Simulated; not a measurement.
# Pb3OsPd2, a composed functional: a self-consistent calculation at fixed positions

Program: an electronic-structure code (development build), plane waves with its own PAW datasets. The cell is a crystal's, with a point defect. It was generated, and needn't be a real material.

## Input

Lengths are in Å, energies in eV and positions fractional. Keys for the starting density, mixing and convergence are left out.

```yaml
crystal:
  lattice:
    - [-3.28487, 3.267067, 2.800753]
    - [3.271949, -3.30633, 2.831683]
    - [3.39424, 3.415699, -2.846855]
  atoms:
    - { symbol: Pb, position: [0.686107, 0.198799, 0.837618] }
    - { symbol: Pb, position: [0.141168, 0.341796, 0.532358] }
    - { symbol: Os, position: [0.341105, 0.843704, 0.184688] }
    - { symbol: Pb, position: [0.831032, 0.637897, 0.465564] }
    - { symbol: Pd, position: [0.268763, 0.249742, 0.994816] }
    - { symbol: Pd, position: [0.761023, 0.753609, 0.961312] }
kpoints:
  mp_grid: { grid: [4, 4, 4], shift: [0.0, 0.0, 0.0] }
magnetization:
  spin_polarized: false
scf:
  occupations: { method: fermi_dirac }
  lower_state_search: "off"
hamiltonian:
  pseudopotentials: { kind: paw }
  xc: { exchange: pbe, correlation: lyp }
basis:
  ecutwfc: 420
```

## Result

- Free energy: -60980.2390 eV per cell, -10163.3732 eV per atom (its zero depends on the PAW datasets)
- Energy extrapolated to zero smearing: -60980.1470 eV per cell
- Valence electrons: 94
- k-points at the start of the run: 36
- Spin: not polarised

Electrons near each atom are the smooth valence density's integral over a sphere (radii in Å: Pb 1.40, Os 1.40, Pd 1.40). The spheres may overlap, only waves up to 11 Å⁻¹ are summed, and the values aren't ionic charges.

| Atom | Electrons |
|---|---|
| Pb 1 | 12.13 |
| Pb 2 | 12.12 |
| Os 3 | 14.47 |
| Pb 4 | 12.13 |
| Pd 5 | 17.43 |
| Pd 6 | 17.40 |

Long-wave Fourier components of the smooth valence density, as its integral over the cell times exp(-iG·r), in electrons:

| h k l | d, Å | Re | Im |
|---|---|---|---|
| 0 0 1 | 4.797 | 19.5 | 1.38 |
| 1 -1 0 | 4.642 | 13.5 | -3.35 |
| 0 1 -1 | 4.335 | -1.26 | 2.43 |
| 1 0 -1 | 4.310 | 0.37 | -3.55 |
| 0 1 0 | 4.293 | -1.72 | -0.23 |
| 1 0 0 | 4.277 | 0.05 | 0.13 |
| 1 -1 1 | 3.340 | 8.48 | 2.91 |
| 1 -1 -1 | 3.332 | 13.8 | -8.16 |
| 1 1 -1 | 2.816 | 7.34 | 5.24 |
| 0 1 -2 | 2.682 | -12.8 | -1.76 |
| 1 0 -2 | 2.674 | 29.1 | 0.34 |
| 0 1 1 | 2.651 | 21.8 | -2.41 |
| 1 0 1 | 2.650 | -21.8 | 1.61 |
| 1 -2 1 | 2.623 | 24.5 | 1.83 |

This state isn't known to be the ground state.
